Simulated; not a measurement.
# Mn2As2Zn, PBE with spin-orbit coupling: a self-consistent calculation at fixed positions

Program: an electronic-structure code (development build), plane waves with its own PAW datasets. The cell is strained, with displaced atoms. It was generated, and needn't be a real material.

## Input

Lengths are in Å, energies in eV and positions fractional. Keys for the starting density, mixing and convergence are left out.

```yaml
crystal:
  lattice:
    - [4.175813, 0.04508, -0.005313]
    - [-2.048866, 3.538829, 0.017284]
    - [-0.008518, 0.027082, 6.523737]
  atoms:
    - { symbol: Mn, position: [0.30585, 0.614119, 0.37133] }
    - { symbol: Mn, position: [0.629104, 0.289509, 0.630891] }
    - { symbol: As, position: [0.353479, 0.625009, 0.772309] }
    - { symbol: As, position: [0.618268, 0.326713, 0.242863] }
    - { symbol: Zn, position: [0.009798, 0.983101, 0.030131] }
kpoints:
  mp_grid: { grid: [5, 5, 3], shift: [0.0, 0.0, 0.0] }
magnetization:
  noncollinear: true
  spin_orbit: true
scf:
  occupations: { method: gaussian, width: 0.0493 }
hamiltonian:
  pseudopotentials: { kind: paw_fr }
  xc: pbe
basis:
  ecutwfc: 420
```

## Result

- Free energy: -20826.8856 eV per cell, -4165.3771 eV per atom (its zero depends on the PAW datasets)
- Energy extrapolated to zero smearing: -20826.8777 eV per cell
- Valence electrons: 72
- k-points at the start of the run: 38
- Spin: spinor wavefunctions, with every site's spin moment under 0.01 μB

Electrons near each atom are the smooth valence density's integral over a sphere (radii in Å: Mn 1.40, As 1.40, Zn 1.40). The spheres may overlap, only waves up to 11 Å⁻¹ are summed, and the values aren't ionic charges.

| Atom | Electrons |
|---|---|
| Mn 1 | 14.37 |
| Mn 2 | 14.32 |
| As 3 | 14.07 |
| As 4 | 14.21 |
| Zn 5 | 10.99 |

Long-wave Fourier components of the smooth valence density, as its integral over the cell times exp(-iG·r), in electrons:

| h k l | d, Å | Re | Im |
|---|---|---|---|
| 0 0 1 | 6.524 | -5.62 | -2.04 |
| 1 0 0 | 3.636 | -17.8 | -4.38 |
| 1 -1 0 | 3.568 | -5.48 | -0.25 |
| 0 1 0 | 3.561 | -15.3 | -4.59 |
| 0 0 2 | 3.262 | -13.8 | -1.25 |
| 1 0 1 | 3.179 | 17.0 | -2.65 |
| 1 0 -1 | 3.174 | 12.7 | 3.24 |
| 1 -1 -1 | 3.139 | 21.0 | 0.56 |
| 0 1 1 | 3.136 | 10.9 | 3.54 |
| 1 -1 1 | 3.122 | 7.87 | -2.88 |
| 0 1 -1 | 3.115 | 18.0 | 3.83 |
| 1 0 2 | 2.430 | 35.7 | -0.27 |
| 1 0 -2 | 2.426 | 1.72 | 0.82 |
| 1 -1 -2 | 2.415 | 29.7 | 0.38 |

A later search on this cell and these settings reached a state 429 meV per atom lower, so the state above isn't the ground state.
